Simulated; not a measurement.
# EuF2, PBE +U: a self-consistent calculation at fixed positions

Program: an electronic-structure code (development build), plane waves with its own PAW datasets. The cell is a known structure type with other elements put in, at an estimated volume. It was generated, and needn't be a real material.

## Input

Lengths are in Å, energies in eV and positions fractional. Keys for the starting density, mixing and convergence are left out.

```yaml
crystal:
  lattice:
    - [0.0, 2.96007284, 2.96007284]
    - [2.96007284, 0.0, 2.96007284]
    - [2.96007284, 2.96007284, 0.0]
  atoms:
    - { symbol: Eu, position: [0.0, 0.0, 0.0], spin: 7.0 }
    - { symbol: F, position: [0.25, 0.25, 0.25] }
    - { symbol: F, position: [0.75, 0.75, 0.75] }
kpoints:
  mp_grid: { grid: [5, 5, 5], shift: [0.0, 0.0, 0.0] }
magnetization:
  spin_polarized: true
scf:
  occupations: { method: fermi_dirac }
hamiltonian:
  pseudopotentials: { kind: paw }
  xc: pbe
  hubbard:
    projectors: all-electron-ortho-atomic
    sites: [{ species: Eu, l: f, u_eff: 4.15 }]
basis:
  ecutwfc: 420
```

## Result

- Free energy: -10388.8562 eV per cell, -3462.9521 eV per atom (its zero depends on the PAW datasets)
- Energy extrapolated to zero smearing: -10388.8562 eV per cell
- Valence electrons: 31
- k-points at the start of the run: 10
- Spin: collinear
- Total spin moment of the cell: about 7.0 μB

Electrons near each atom are the smooth valence density's integral over a sphere (radii in Å: Eu 1.40, F 0.96). The spheres may overlap, only waves up to 11 Å⁻¹ are summed, and the values aren't ionic charges. The spin moments are the program's own, from other spheres that don't overlap.

| Atom | Electrons | Spin moment, μB |
|---|---|---|
| Eu 1 | 14.84 | 6.80 |
| F 2 | 6.71 | 0.00 |
| F 3 | 6.71 | 0.00 |

Eigenvalues of the Hubbard occupation matrices (spin up; spin down):

- Eu 1 4f: 1.00 1.00 1.00 1.00 1.00 1.00 1.00; 0.00 0.00 0.00 0.00 0.00 0.00 0.01

Long-wave Fourier components of the smooth valence density, as its integral over the cell times exp(-iG·r), in electrons:

| h k l | d, Å | Re | Im |
|---|---|---|---|
| 0 0 1 | 3.418 | 11.0 | 0.00 |
| 0 1 0 | 3.418 | 11.0 | 0.00 |
| 1 0 0 | 3.418 | 11.0 | 0.00 |
| 1 1 1 | 3.418 | 11.0 | 0.00 |
| 0 1 1 | 2.960 | -1.27 | 0.00 |
| 1 0 1 | 2.960 | -1.27 | 0.00 |
| 1 1 0 | 2.960 | -1.27 | 0.00 |
| 0 1 -1 | 2.093 | 15.0 | 0.00 |
| 1 0 -1 | 2.093 | 15.0 | 0.00 |
| 1 1 2 | 2.093 | 15.0 | 0.00 |
| 1 2 1 | 2.093 | 15.0 | 0.00 |
| 1 -1 0 | 2.093 | 15.0 | 0.00 |
| 2 1 1 | 2.093 | 15.0 | 0.00 |
| 0 1 2 | 1.785 | 4.99 | 0.00 |

This state isn't known to be the ground state.
